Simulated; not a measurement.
# NSi3CSc, a composed functional: a self-consistent calculation at fixed positions

Program: an electronic-structure code (development build), plane waves with its own PAW datasets. The cell is a stack of two films. It was generated, and needn't be a real material.

## Input

Lengths are in Å, energies in eV and positions fractional. Keys for the starting density, mixing and convergence are left out.

```yaml
crystal:
  lattice:
    - [3.338733, 0.001173, -0.018487]
    - [0.761784, -3.13635, -0.026278]
    - [-0.036654, 0.045035, 6.513667]
  atoms:
    - { symbol: "N", position: [0.578121, 0.77749, 0.030168] }
    - { symbol: Si, position: [0.585798, 0.768606, 0.243656] }
    - { symbol: C, position: [0.250596, 0.423664, 0.179739] }
    - { symbol: Sc, position: [0.376483, 0.32522, 0.669869] }
    - { symbol: Si, position: [0.873442, 0.810304, 0.459947] }
    - { symbol: Si, position: [0.862935, 0.803831, 0.865167] }
kpoints:
  mp_grid: { grid: [6, 6, 3], shift: [0.0, 0.0, 0.5] }
magnetization:
  spin_polarized: false
scf:
  occupations: { method: fermi_dirac }
  lower_state_search: "off"
hamiltonian:
  pseudopotentials: { kind: paw }
  xc: { exchange: r2scan, correlation: pbesol }
basis:
  ecutwfc: 500
```

## Result

- Free energy: -4692.0204 eV per cell, -782.0034 eV per atom (its zero depends on the PAW datasets)
- Energy extrapolated to zero smearing: -4691.9828 eV per cell
- Valence electrons: 32
- k-points at the start of the run: 56
- Spin: not polarised

Electrons near each atom are the smooth valence density's integral over a sphere (radii in Å: N 1.02, Si 1.40, C 1.06, Sc 1.40). The spheres may overlap, only waves up to 11 Å⁻¹ are summed, and the values aren't ionic charges.

| Atom | Electrons |
|---|---|
| N 1 | 5.72 |
| Si 2 | 6.57 |
| C 3 | 3.73 |
| Sc 4 | 10.14 |
| Si 5 | 4.33 |
| Si 6 | 5.11 |

Long-wave Fourier components of the smooth valence density, as its integral over the cell times exp(-iG·r), in electrons:

| h k l | d, Å | Re | Im |
|---|---|---|---|
| 0 0 1 | 6.513 | 0.57 | 2.73 |
| 0 0 2 | 3.256 | -2.23 | -7.27 |
| 1 0 0 | 3.245 | -7.39 | -2.73 |
| 0 1 0 | 3.136 | -3.59 | 0.18 |
| 1 0 -1 | 2.913 | -3.34 | 4.50 |
| 1 0 1 | 2.896 | 1.12 | 0.51 |
| 0 1 -1 | 2.841 | -4.08 | 5.84 |
| 0 1 1 | 2.811 | 5.86 | 4.32 |
| 1 1 0 | 2.579 | -5.67 | 5.10 |
| 1 1 -1 | 2.412 | 2.55 | -4.20 |
| 1 1 1 | 2.384 | -5.21 | -4.25 |
| 1 0 -2 | 2.307 | 4.25 | -0.08 |
| 1 0 2 | 2.290 | -4.12 | 8.19 |
| 0 1 -2 | 2.275 | 6.28 | 2.20 |

This state isn't known to be the ground state.
